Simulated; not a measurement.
# EuNiTm2O5, r2SCAN: a self-consistent calculation at fixed positions

Program: an electronic-structure code (development build), plane waves with its own PAW datasets. The cell is a known structure type with other elements put in, then strained and with its atoms displaced. It was generated, and needn't be a real material.

## Input

Lengths are in Å, energies in eV and positions fractional. Keys for the starting density, mixing and convergence are left out.

```yaml
crystal:
  lattice:
    - [-0.098178, 5.411954, -0.084733]
    - [3.833682, -0.063139, 0.041393]
    - [1.804603, 2.757543, -5.734726]
  atoms:
    - { symbol: Eu, position: [0.990467, 0.988394, 0.00878], spin: 7.0 }
    - { symbol: Ni, position: [0.483403, 0.455974, 0.017024], spin: -2.0 }
    - { symbol: Tm, position: [0.698095, 0.194632, 0.62134], spin: 2.0 }
    - { symbol: Tm, position: [0.272382, 0.79509, 0.406187], spin: 2.0 }
    - { symbol: O, position: [0.162403, 0.354945, 0.307245] }
    - { symbol: O, position: [0.577372, 0.33506, 0.272378] }
    - { symbol: O, position: [0.884402, 0.650248, 0.72509] }
    - { symbol: O, position: [0.387175, 0.6821, 0.711579] }
    - { symbol: O, position: [0.502949, 0.962758, 0.016902] }
kpoints:
  mp_grid: { grid: [4, 5, 3], shift: [0.0, 0.5, 0.0] }
magnetization:
  spin_polarized: true
scf:
  occupations: { method: cold, width: 0.1224 }
hamiltonian:
  pseudopotentials: { kind: paw }
  xc: r2scan
basis:
  ecutwfc: 500
```

## Result

- Free energy: -43325.1777 eV per cell, -4813.9086 eV per atom (its zero depends on the PAW datasets)
- Energy extrapolated to zero smearing: -43325.1774 eV per cell
- Valence electrons: 111
- k-points at the start of the run: 31
- Spin: collinear
- Total spin moment of the cell: about 8.6 μB

Electrons near each atom are the smooth valence density's integral over a sphere (radii in Å: Eu 1.40, Ni 1.38, Tm 1.40, O 0.95). The spheres may overlap, only waves up to 11 Å⁻¹ are summed, and the values aren't ionic charges. The spin moments are the program's own, from other spheres that don't overlap.

| Atom | Electrons | Spin moment, μB |
|---|---|---|
| Eu 1 | 14.68 | 6.69 |
| Ni 2 | 18.39 | -1.52 |
| Tm 3 | 20.83 | 1.76 |
| Tm 4 | 21.11 | 1.89 |
| O 5 | 5.80 | -0.06 |
| O 6 | 5.70 | -0.09 |
| O 7 | 5.72 | -0.06 |
| O 8 | 5.67 | -0.06 |
| O 9 | 5.84 | -0.09 |

Long-wave Fourier components of the smooth valence density, as its integral over the cell times exp(-iG·r), in electrons:

| h k l | d, Å | Re | Im |
|---|---|---|---|
| 0 0 1 | 5.710 | -0.36 | -0.20 |
| 1 0 1 | 4.945 | -26.6 | 4.44 |
| 1 0 0 | 4.832 | -19.1 | -3.62 |
| 0 1 0 | 3.656 | 2.08 | -1.29 |
| 0 1 1 | 3.610 | -0.21 | -1.52 |
| 1 -1 0 | 3.178 | -12.1 | -3.73 |
| 1 0 2 | 3.157 | 24.4 | 1.36 |
| 1 1 1 | 3.077 | -8.66 | 2.58 |
| 1 0 -1 | 3.070 | 18.3 | 1.89 |
| 0 0 2 | 2.855 | 17.3 | -5.21 |
| 1 -1 1 | 2.819 | 39.1 | -6.81 |
| 1 -1 -1 | 2.736 | 41.8 | 4.93 |
| 0 1 -1 | 2.729 | -7.37 | -5.34 |
| 1 1 0 | 2.709 | 40.6 | 9.93 |

This state isn't known to be the ground state. An open f shell has many self-consistent states, and a run often ends in a higher one.
